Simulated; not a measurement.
# LuFe2O4, r2SCAN: a self-consistent calculation at fixed positions

Program: an electronic-structure code (development build), plane waves with its own PAW datasets. The cell matches entry 9007824 of the Crystallography Open Database, at 0.989 times its volume per atom.

## Input

Lengths are in Å, energies in eV and positions fractional. Keys for the starting density, mixing and convergence are left out.

```yaml
crystal:
  lattice:
    - [1.71402688, 0.9895982, 8.39594192]
    - [-1.71402688, 0.9895982, 8.39594192]
    - [0.0, -1.97918643, 8.39594192]
  atoms:
    - { symbol: Lu, position: [0.0, 0.0, 0.0] }
    - { symbol: Fe, position: [0.21518, 0.21518, 0.21518] }
    - { symbol: Fe, position: [0.78482, 0.78482, 0.78482] }
    - { symbol: O, position: [0.1281, 0.1281, 0.1281] }
    - { symbol: O, position: [0.8719, 0.8719, 0.8719] }
    - { symbol: O, position: [0.2926, 0.2926, 0.2926] }
    - { symbol: O, position: [0.7074, 0.7074, 0.7074] }
kpoints:
  mp_grid: { grid: [6, 6, 6], shift: [0.5, 0.5, 0.5] }
magnetization:
  spin_polarized: false
scf:
  occupations: { method: fermi_dirac }
  lower_state_search: "off"
hamiltonian:
  pseudopotentials: { kind: paw }
  xc: r2scan
basis:
  ecutwfc: 500
```

## Result

- Free energy: -25991.7017 eV per cell, -3713.1002 eV per atom (its zero depends on the PAW datasets)
- Energy extrapolated to zero smearing: -25991.5930 eV per cell
- Valence electrons: 81
- k-points at the start of the run: 28
- Spin: not polarised

Electrons near each atom are the smooth valence density's integral over a sphere (radii in Å: Lu 1.40, Fe 1.40, O 0.95). The spheres may overlap, only waves up to 11 Å⁻¹ are summed, and the values aren't ionic charges.

| Atom | Electrons |
|---|---|
| Lu 1 | 23.10 |
| Fe 2 | 15.86 |
| Fe 3 | 15.86 |
| O 4 | 5.65 |
| O 5 | 5.65 |
| O 6 | 5.79 |
| O 7 | 5.79 |

Long-wave Fourier components of the smooth valence density, as its integral over the cell times exp(-iG·r), in electrons:

| h k l | d, Å | Re | Im |
|---|---|---|---|
| 1 1 1 | 8.396 | 4.71 | 0.00 |
| 2 2 2 | 4.198 | 15.0 | 0.00 |
| 0 1 0 | 2.948 | 25.7 | 0.00 |
| 1 0 0 | 2.948 | 25.7 | 0.00 |
| 0 0 1 | 2.948 | 25.7 | 0.00 |
| 1 1 0 | 2.890 | -11.3 | 0.00 |
| 0 1 1 | 2.890 | -11.3 | 0.00 |
| 1 0 1 | 2.890 | -11.3 | 0.00 |
| 3 3 3 | 2.799 | 35.6 | 0.00 |
| 1 2 1 | 2.685 | 25.5 | 0.00 |
| 2 1 1 | 2.685 | 25.5 | 0.00 |
| 1 1 2 | 2.685 | 25.5 | 0.00 |
| 2 2 1 | 2.558 | 20.9 | 0.00 |
| 1 2 2 | 2.558 | 20.9 | 0.00 |

This state isn't known to be the ground state.
